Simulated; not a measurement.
# O2Cs2Cu2, a composed functional: a self-consistent calculation at fixed positions

Program: an electronic-structure code (development build), plane waves with its own PAW datasets. The cell is strained, with displaced atoms. It was generated, and needn't be a real material.

## Input

Lengths are in Å, energies in eV and positions fractional. Keys for the starting density, mixing and convergence are left out.

```yaml
crystal:
  lattice:
    - [-5.077758, -0.00039, -0.002487]
    - [0.002884, 0.000106, 6.019202]
    - [0.001834, 5.218949, 3.009693]
  atoms:
    - { symbol: O, position: [0.748372, 0.161455, 0.691098], spin: 0.0 }
    - { symbol: O, position: [0.217823, 0.859065, 0.27728], spin: 0.0 }
    - { symbol: Cs, position: [0.749733, 0.649372, 0.603975], spin: 0.0 }
    - { symbol: Cs, position: [0.266493, 0.272642, 0.386034], spin: 0.0 }
    - { symbol: Cu, position: [0.015478, 0.976726, 0.013406], spin: 1.0 }
    - { symbol: Cu, position: [0.47947, 0.005109, 0.985667], spin: 1.0 }
kpoints:
  mp_grid: { grid: [2, 2, 2], shift: [0, 0, 0] }
magnetization:
  spin_polarized: true
scf:
  occupations: { method: methfessel_paxton, width: 0.0126 }
hamiltonian:
  pseudopotentials: { kind: paw }
  xc:
    exchange: hjs_pbesol
    correlation: pbesol
    exx: { coeff: 0.307, omega: 0.296 }
basis:
  ecutwfc: 420
```

## Result

The hybrid ran on the mesh above. Its free energy and density were then corrected to a 4×4×4 mesh, by adding the change that a PBEsol run showed between the two meshes.

- Free energy: -25565.5086 eV per cell, -4260.9181 eV per atom (its zero depends on the PAW datasets)
- Valence electrons: 68
- k-points at the start of the run: 8
- Spin: collinear, with every site's spin moment under 0.01 μB

Electrons near each atom are the smooth valence density's integral over a sphere (radii in Å: O 0.95, Cs 1.40, Cu 1.40). The spheres may overlap, only waves up to 11 Å⁻¹ are summed, and the values aren't ionic charges.

| Atom | Electrons |
|---|---|
| O 1 | 5.55 |
| O 2 | 5.68 |
| Cs 3 | 6.70 |
| Cs 4 | 6.70 |
| Cu 5 | 19.08 |
| Cu 6 | 18.55 |

Long-wave Fourier components of the smooth valence density, as the integral over the cell of the density times exp(-iG·r), in electrons:

| h k l | d, Å | Re | Im |
|---|---|---|---|
| 0 0 1 | 5.219 | 21.8 | -0.46 |
| 0 1 1 | 5.214 | 38.2 | 1.39 |
| 0 1 0 | 5.214 | 36.5 | 0.39 |
| 1 0 0 | 5.078 | 0.52 | -3.68 |
| 1 0 -1 | 3.640 | 15.2 | -1.24 |
| 1 -1 -1 | 3.639 | 0.85 | -0.54 |
| 1 -1 0 | 3.639 | -0.28 | -9.86 |
| 1 0 1 | 3.639 | -14.7 | -8.25 |
| 1 1 0 | 3.636 | 1.41 | -1.81 |
| 1 1 1 | 3.636 | 0.94 | -2.73 |
| 0 1 2 | 3.012 | 25.6 | 2.24 |
| 0 1 -1 | 3.012 | 25.5 | 4.03 |
| 0 2 1 | 3.010 | 43.1 | 6.09 |
| 0 0 2 | 2.609 | 20.9 | -1.14 |

This state isn't known to be the ground state.
